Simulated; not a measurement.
# Bi2Cd2Br2Se4, PBE: a self-consistent calculation at fixed positions

Program: an electronic-structure code (development build), plane waves with its own PAW datasets. The cell is a known structure type with other elements put in, then strained and with its atoms displaced. It was generated, and needn't be a real material.

## Input

Lengths are in Å, energies in eV and positions fractional. Keys for the starting density, mixing and convergence are left out.

```yaml
crystal:
  lattice:
    - [-0.009221, 4.046812, -0.002261]
    - [6.544197, -2.038319, 0.013685]
    - [0.161839, 0.004989, -9.669834]
  atoms:
    - { symbol: Bi, position: [0.271263, 0.543071, 0.293911] }
    - { symbol: Bi, position: [0.675505, 0.402144, 0.697447] }
    - { symbol: Cd, position: [0.938091, 0.00179, 0.5199] }
    - { symbol: Cd, position: [0.030226, 0.987949, 0.015896] }
    - { symbol: Br, position: [0.57732, 0.299759, 0.096105] }
    - { symbol: Br, position: [0.352998, 0.736471, 0.95834] }
    - { symbol: Se, position: [0.934932, 0.863101, 0.25426] }
    - { symbol: Se, position: [0.091888, 0.165193, 0.759097] }
    - { symbol: Se, position: [0.351126, 0.684363, 0.582654] }
    - { symbol: Se, position: [0.675739, 0.33247, 0.469316] }
kpoints:
  mp_grid: { grid: [5, 3, 2], shift: [0.5, 0.5, 0.0] }
magnetization:
  spin_polarized: false
scf:
  occupations: { method: fermi_dirac }
  lower_state_search: "off"
hamiltonian:
  pseudopotentials: { kind: paw }
  xc: pbe
basis:
  ecutwfc: 420
```

## Result

- Free energy: -68746.9047 eV per cell, -6874.6905 eV per atom (its zero depends on the PAW datasets)
- Energy extrapolated to zero smearing: -68746.9045 eV per cell
- Valence electrons: 148
- k-points at the start of the run: 16
- Spin: not polarised

Electrons near each atom are the smooth valence density's integral over a sphere (radii in Å: Bi 1.40, Cd 1.40, Br 1.40, Se 1.40). The spheres may overlap, only waves up to 11 Å⁻¹ are summed, and the values aren't ionic charges.

| Atom | Electrons |
|---|---|
| Bi 1 | 12.59 |
| Bi 2 | 13.11 |
| Cd 3 | 18.68 |
| Cd 4 | 18.81 |
| Br 5 | 6.09 |
| Br 6 | 6.14 |
| Se 7 | 15.05 |
| Se 8 | 15.23 |
| Se 9 | 15.00 |
| Se 10 | 15.36 |

Long-wave Fourier components of the smooth valence density, as its integral over the cell times exp(-iG·r), in electrons:

| h k l | d, Å | Re | Im |
|---|---|---|---|
| 0 0 1 | 9.670 | -24.6 | 2.95 |
| 0 1 0 | 6.539 | 15.1 | -3.22 |
| 0 1 1 | 5.454 | 35.6 | 3.12 |
| 0 1 -1 | 5.380 | -3.05 | 4.10 |
| 0 0 2 | 4.835 | 12.9 | -15.0 |
| 0 1 2 | 3.916 | 25.3 | -0.35 |
| 1 -1 0 | 3.871 | 31.8 | 1.13 |
| 1 0 0 | 3.861 | 26.4 | -0.11 |
| 0 1 -2 | 3.860 | 16.5 | 5.11 |
| 1 -1 -1 | 3.598 | 14.5 | -6.70 |
| 1 0 1 | 3.592 | 11.9 | -17.3 |
| 1 -1 1 | 3.590 | 6.16 | -10.5 |
| 1 0 -1 | 3.579 | 6.97 | -8.09 |
| 0 2 0 | 3.269 | 11.4 | 9.67 |

This state isn't known to be the ground state.
